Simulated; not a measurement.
# Lu2Pt4, r2SCAN: a self-consistent calculation at fixed positions

Program: an electronic-structure code (development build), plane waves with its own PAW datasets. The cell is a known structure type with other elements put in, then strained and with its atoms displaced. It was generated, and needn't be a real material.

## Input

Lengths are in Å, energies in eV and positions fractional. Keys for the starting density, mixing and convergence are left out.

```yaml
crystal:
  lattice:
    - [-0.010947, 3.780989, 3.828677]
    - [3.773963, -0.061257, 3.878988]
    - [3.696999, 3.754335, 0.015707]
  atoms:
    - { symbol: Lu, position: [0.996892, 0.08013, 0.990095] }
    - { symbol: Lu, position: [0.208723, 0.273223, 0.297399] }
    - { symbol: Pt, position: [0.606583, 0.574368, 0.613488] }
    - { symbol: Pt, position: [0.225633, 0.558293, 0.602612] }
    - { symbol: Pt, position: [0.597952, 0.56012, 0.091743] }
    - { symbol: Pt, position: [0.634166, 0.149674, 0.623511] }
kpoints:
  mp_grid: { grid: [4, 4, 4], shift: [0.0, 0.0, 0.0] }
magnetization:
  spin_polarized: false
scf:
  occupations: { method: fermi_dirac, width: 0.0214 }
  lower_state_search: "off"
hamiltonian:
  pseudopotentials: { kind: paw }
  xc: r2scan
basis:
  ecutwfc: 500
```

## Result

- Free energy: -79633.2447 eV per cell, -13272.2074 eV per atom (its zero depends on the PAW datasets)
- Energy extrapolated to zero smearing: -79633.2429 eV per cell
- Valence electrons: 122
- k-points at the start of the run: 36
- Spin: not polarised

Electrons near each atom are the smooth valence density's integral over a sphere (radii in Å: Lu 1.40, Pt 1.40). The spheres may overlap, only waves up to 11 Å⁻¹ are summed, and the values aren't ionic charges.

| Atom | Electrons |
|---|---|
| Lu 1 | 23.07 |
| Lu 2 | 23.03 |
| Pt 3 | 18.01 |
| Pt 4 | 18.04 |
| Pt 5 | 17.48 |
| Pt 6 | 17.78 |

Long-wave Fourier components of the smooth valence density, as its integral over the cell times exp(-iG·r), in electrons:

| h k l | d, Å | Re | Im |
|---|---|---|---|
| 0 1 0 | 4.454 | -15.8 | -25.0 |
| 1 0 0 | 4.377 | -4.00 | -5.79 |
| 1 1 1 | 4.359 | 3.95 | -5.85 |
| 0 0 1 | 4.334 | -5.67 | 1.56 |
| 1 1 0 | 3.845 | 16.1 | -8.47 |
| 1 0 1 | 3.797 | 2.99 | 0.16 |
| 0 1 1 | 3.740 | 6.11 | 0.50 |
| 0 1 -1 | 2.714 | 29.1 | -1.53 |
| 1 2 1 | 2.704 | 21.7 | -9.45 |
| 1 -1 0 | 2.696 | 33.1 | 17.7 |
| 2 1 1 | 2.690 | 30.3 | 0.96 |
| 1 0 -1 | 2.658 | 31.9 | 14.5 |
| 1 1 2 | 2.634 | 34.4 | -27.4 |
| 1 2 0 | 2.332 | 10.1 | 14.9 |

This state isn't known to be the ground state.
